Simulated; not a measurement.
# O8Ni2AlP2, r2SCAN: a self-consistent calculation at fixed positions

Program: an electronic-structure code (development build), plane waves with its own PAW datasets. The cell is a crystal's, with a point defect. It was generated, and needn't be a real material.

## Input

Lengths are in Å, energies in eV and positions fractional. Keys for the starting density, mixing and convergence are left out.

```yaml
crystal:
  lattice:
    - [2.29706, 4.017577, -0.03032]
    - [-2.393306, 4.073145, -0.064438]
    - [0.087224, -2.785326, 7.446201]
  atoms:
    - { symbol: O, position: [0.579613, 0.260682, 0.683639] }
    - { symbol: O, position: [0.85232, 0.575058, 0.632023] }
    - { symbol: O, position: [0.285473, 0.847748, 0.649018] }
    - { symbol: O, position: [0.430155, 0.753814, 0.344981] }
    - { symbol: O, position: [0.141891, 0.438655, 0.330741] }
    - { symbol: O, position: [0.765747, 0.150529, 0.323176] }
    - { symbol: Ni, position: [0.155474, 0.168221, 0.515463] }
    - { symbol: Al, position: [0.823874, 0.84188, 0.492763] }
    - { symbol: Ni, position: [0.007794, 0.022564, 0.019722] }
    - { symbol: P, position: [0.557824, 0.584463, 0.703004] }
    - { symbol: P, position: [0.397084, 0.439294, 0.270824] }
    - { symbol: O, position: [0.620187, 0.65675, 0.901567] }
    - { symbol: O, position: [0.401507, 0.342199, 0.076485] }
kpoints:
  mp_grid: { grid: [5, 5, 3], shift: [0.0, 0.0, 0.5] }
magnetization:
  spin_polarized: false
scf:
  occupations: { method: fermi_dirac, width: 0.011 }
  lower_state_search: "off"
hamiltonian:
  pseudopotentials: { kind: paw }
  xc: r2scan
basis:
  ecutwfc: 500
```

## Result

- Free energy: -18294.3655 eV per cell, -1407.2589 eV per atom (its zero depends on the PAW datasets)
- Energy extrapolated to zero smearing: -18294.3608 eV per cell
- Valence electrons: 97
- k-points at the start of the run: 38
- Spin: not polarised

Electrons near each atom are the smooth valence density's integral over a sphere (radii in Å: O 0.95, Ni 1.38, Al 1.40, P 1.39). The spheres may overlap, only waves up to 11 Å⁻¹ are summed, and the values aren't ionic charges.

| Atom | Electrons |
|---|---|
| O 1 | 6.04 |
| O 2 | 6.00 |
| O 3 | 6.26 |
| O 4 | 6.06 |
| O 5 | 6.11 |
| O 6 | 5.89 |
| Ni 7 | 18.31 |
| Al 8 | 2.70 |
| Ni 9 | 16.62 |
| P 10 | 11.69 |
| P 11 | 11.03 |
| O 12 | 5.93 |
| O 13 | 5.92 |

Long-wave Fourier components of the smooth valence density, as its integral over the cell times exp(-iG·r), in electrons:

| h k l | d, Å | Re | Im |
|---|---|---|---|
| 0 0 1 | 7.412 | -12.0 | -0.79 |
| 0 1 0 | 4.013 | 9.04 | -13.7 |
| 1 1 -1 | 3.995 | 7.57 | 15.4 |
| 1 0 0 | 3.952 | 8.05 | -11.9 |
| 0 1 -1 | 3.876 | 12.3 | 8.76 |
| 1 0 -1 | 3.776 | 7.65 | 14.7 |
| 1 1 0 | 3.772 | 12.5 | -16.5 |
| 0 0 2 | 3.706 | 17.3 | -6.93 |
| 1 1 -2 | 3.307 | -0.39 | -13.8 |
| 0 1 1 | 3.261 | -1.24 | 6.24 |
| 1 0 1 | 3.256 | -4.19 | 7.28 |
| 0 1 -2 | 3.051 | 27.0 | -6.83 |
| 1 0 -2 | 2.980 | 27.0 | -7.72 |
| 1 1 1 | 2.958 | 26.3 | 9.43 |

This state isn't known to be the ground state.
